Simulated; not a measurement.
# Ce2BiO2, r2SCAN: a self-consistent calculation at fixed positions

Program: an electronic-structure code (development build), plane waves with its own PAW datasets. The cell is a slab in vacuum. It was generated, and needn't be a real material.

## Input

Lengths are in Å, energies in eV and positions fractional. Keys for the starting density, mixing and convergence are left out.

```yaml
crystal:
  lattice:
    - [3.981301, 0.0, 0.0]
    - [1.990198, -7.088713, 0.0]
    - [0.0, 0.0, 19.97116074]
  atoms:
    - { symbol: Ce, position: [0.331989, 0.400936, 0.49267648], spin: 1.0 }
    - { symbol: Ce, position: [0.615255, 0.836157, 0.55418774], spin: 1.0 }
    - { symbol: Bi, position: [0.991243, 0.023988, 0.42561372] }
    - { symbol: O, position: [0.205417, 0.65166, 0.57438628] }
    - { symbol: O, position: [0.7526, 0.560989, 0.47457284] }
kpoints:
  mp_grid: { grid: [5, 3, 1], shift: [0.0, 0.5, 0.0] }
magnetization:
  spin_polarized: true
scf:
  occupations: { method: fermi_dirac, width: 0.1311 }
hamiltonian:
  pseudopotentials: { kind: paw }
  xc: r2scan
efield:
  axis: 3
  dipole_correction: true
  amplitude: 0.211
basis:
  ecutwfc: 500
```

## Result

- Free energy: -26732.4926 eV per cell, -5346.4985 eV per atom (its zero depends on the PAW datasets)
- Energy extrapolated to zero smearing: -26732.3644 eV per cell
- Valence electrons: 51
- k-points at the start of the run: 8
- Spin: collinear
- Total spin moment of the cell: about 1.7 μB

Electrons near each atom are the smooth valence density's integral over a sphere (radii in Å: Ce 1.40, Bi 1.40, O 0.95). The spheres may overlap, only waves up to 11 Å⁻¹ are summed, and the values aren't ionic charges. The spin moments are the program's own, from other spheres that don't overlap.

| Atom | Electrons | Spin moment, μB |
|---|---|---|
| Ce 1 | 9.26 | 0.78 |
| Ce 2 | 9.24 | 0.94 |
| Bi 3 | 12.81 | -0.13 |
| O 4 | 5.62 | -0.04 |
| O 5 | 5.63 | -0.04 |

Long-wave Fourier components of the smooth valence density, as its integral over the cell times exp(-iG·r), in electrons:

| h k l | d, Å | Re | Im |
|---|---|---|---|
| 0 0 1 | 19.971 | -47.1 | -1.69 |
| 0 0 2 | 9.986 | 36.7 | 2.78 |
| 0 1 0 | 7.089 | 1.32 | 7.70 |
| 0 1 1 | 6.680 | -5.75 | -11.5 |
| 0 1 -1 | 6.680 | 5.59 | -2.21 |
| 0 0 3 | 6.657 | -22.8 | -3.05 |
| 0 1 2 | 5.780 | 6.72 | 12.0 |
| 0 1 -2 | 5.780 | -13.0 | -3.05 |
| 0 0 4 | 4.993 | 9.29 | 2.71 |
| 0 1 3 | 4.853 | -4.55 | -9.00 |
| 0 1 -3 | 4.853 | 18.8 | 6.47 |
| 0 1 4 | 4.082 | 0.47 | 3.27 |
| 0 1 -4 | 4.082 | -21.5 | -7.33 |
| 0 0 5 | 3.994 | 1.15 | -2.21 |

This state isn't known to be the ground state. An open f shell has many self-consistent states, and a run often ends in a higher one.
